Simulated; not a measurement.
# Ca16O16, PBE +U: a self-consistent calculation at fixed positions

Program: an electronic-structure code (development build), plane waves with its own PAW datasets. The cell is a crystal's, with a point defect. It was generated, and needn't be a real material.

## Input

Lengths are in Å, energies in eV and positions fractional. Keys for the starting density, mixing and convergence are left out.

```yaml
crystal:
  lattice:
    - [-4.80281995, 4.80281995, 4.80281995]
    - [4.80281995, -4.80281995, 4.80281995]
    - [4.80281995, 4.80281995, -4.80281995]
  atoms:
    - { symbol: Ca, position: [0.992594449, 0.992594449, 0.0] }
    - { symbol: Ca, position: [0.992594449, 0.25, 0.742594449] }
    - { symbol: Ca, position: [0.0, 0.5, 0.5] }
    - { symbol: Ca, position: [0.0, 0.75, 0.25] }
    - { symbol: Ca, position: [0.25, 0.992594449, 0.742594449] }
    - { symbol: Ca, position: [0.25, 0.25, 0.5] }
    - { symbol: Ca, position: [0.25, 0.507405551, 0.257405551] }
    - { symbol: Ca, position: [0.25, 0.75, 0.0] }
    - { symbol: Ca, position: [0.5, 0.0, 0.5] }
    - { symbol: Ca, position: [0.507405551, 0.25, 0.257405551] }
    - { symbol: Ca, position: [0.507405551, 0.507405551, 0.0] }
    - { symbol: Ca, position: [0.5, 0.75, 0.75] }
    - { symbol: Ca, position: [0.75, 0.0, 0.25] }
    - { symbol: Ca, position: [0.75, 0.25, 0.0] }
    - { symbol: Ca, position: [0.75, 0.5, 0.75] }
    - { symbol: Ca, position: [0.75, 0.75, 0.5] }
    - { symbol: O, position: [0.5, 0.5, 0.5] }
    - { symbol: O, position: [0.5, 0.75, 0.25] }
    - { symbol: O, position: [0.5, 0.0, 0.0] }
    - { symbol: O, position: [0.5, 0.25, 0.75] }
    - { symbol: O, position: [0.75, 0.5, 0.25] }
    - { symbol: O, position: [0.75, 0.75, 0.0] }
    - { symbol: O, position: [0.75, 0.0, 0.75] }
    - { symbol: O, position: [0.75, 0.25, 0.5] }
    - { symbol: O, position: [0.0, 0.5, 0.0] }
    - { symbol: O, position: [0.0, 0.75, 0.75] }
    - { symbol: O, position: [0.0, 0.0, 0.5] }
    - { symbol: O, position: [0.0, 0.25, 0.25] }
    - { symbol: O, position: [0.25, 0.5, 0.75] }
    - { symbol: O, position: [0.25, 0.75, 0.5] }
    - { symbol: O, position: [0.25, 0.0, 0.25] }
    - { symbol: O, position: [0.25, 0.25, 0.0] }
kpoints:
  mp_grid: { grid: [3, 3, 3], shift: [0.0, 0.0, 0.0] }
magnetization:
  spin_polarized: true
  initial_magnetization: 1.0
scf:
  occupations: { method: fermi_dirac }
hamiltonian:
  pseudopotentials: { kind: paw }
  xc: pbe
  hubbard:
    projectors: all-electron-ortho-atomic
    sites: [{ species: O, l: p, u_eff: 7.68 }]
basis:
  ecutwfc: 420
total_charge: 1
```

## Result

- Free energy: -38183.4294 eV per cell, -1193.2322 eV per atom (its zero depends on the PAW datasets)
- Energy extrapolated to zero smearing: -38183.4294 eV per cell
- Valence electrons: 255
- k-points at the start of the run: 14 (the crystal's symmetry wasn't imposed)
- Spin: collinear

Electrons near each atom are the smooth valence density's integral over a sphere (radii in Å: Ca 1.40, O 0.95). The spheres may overlap, only waves up to 11 Å⁻¹ are summed, and the values aren't ionic charges. The spin moments are the program's own, from other spheres that don't overlap.

| Atom | Electrons | Spin moment, μB |
|---|---|---|
| Ca 1 | 8.59 | 0.00 |
| Ca 2 | 8.59 | 0.00 |
| Ca 3 | 8.59 | 0.00 |
| Ca 4 | 8.59 | 0.00 |
| Ca 5 | 8.59 | 0.00 |
| Ca 6 | 8.59 | 0.00 |
| Ca 7 | 8.59 | 0.00 |
| Ca 8 | 8.59 | 0.00 |
| Ca 9 | 8.59 | 0.00 |
| Ca 10 | 8.59 | 0.00 |
| Ca 11 | 8.59 | 0.00 |
| Ca 12 | 8.59 | 0.00 |
| Ca 13 | 8.59 | 0.00 |
| Ca 14 | 8.59 | 0.00 |
| Ca 15 | 8.59 | 0.00 |
| Ca 16 | 8.59 | 0.00 |
| O 17 | 5.76 | 0.01 |
| O 18 | 5.77 | 0.00 |
| O 19 | 5.77 | 0.00 |
| O 20 | 5.77 | 0.00 |
| O 21 | 5.77 | 0.00 |
| O 22 | 5.78 | 0.00 |
| O 23 | 5.77 | 0.00 |
| O 24 | 5.78 | 0.00 |
| O 25 | 5.77 | 0.00 |
| O 26 | 5.77 | 0.00 |
| O 27 | 5.76 | 0.01 |
| O 28 | 5.77 | 0.00 |
| O 29 | 5.77 | 0.00 |
| O 30 | 5.78 | 0.00 |
| O 31 | 5.77 | 0.00 |
| O 32 | 5.49 | 0.88 |

Long-wave Fourier components of the smooth valence density, as its integral over the cell times exp(-iG·r), in electrons:

| h k l | d, Å | Re | Im |
|---|---|---|---|
| 0 0 1 | 6.792 | -1.86 | 0.00 |
| 0 1 0 | 6.792 | 0.00 | 1.91 |
| 0 1 -1 | 6.792 | 0.00 | 1.91 |
| 1 0 0 | 6.792 | 0.00 | 1.91 |
| 1 0 -1 | 6.792 | 0.00 | 1.91 |
| 1 -1 0 | 6.792 | -1.92 | 0.00 |
| 1 1 -1 | 4.803 | 0.45 | 0.00 |
| 1 -1 1 | 4.803 | -0.37 | 0.00 |
| 1 -1 -1 | 4.803 | -0.37 | 0.00 |
| 2 -1 0 | 3.921 | 0.00 | 1.60 |
| 0 1 1 | 3.921 | 0.00 | 1.48 |
| 0 1 -2 | 3.921 | 0.00 | 1.48 |
| 0 2 -1 | 3.921 | 1.62 | 0.00 |
| 1 0 1 | 3.921 | 0.00 | 1.48 |

This state isn't known to be the ground state.
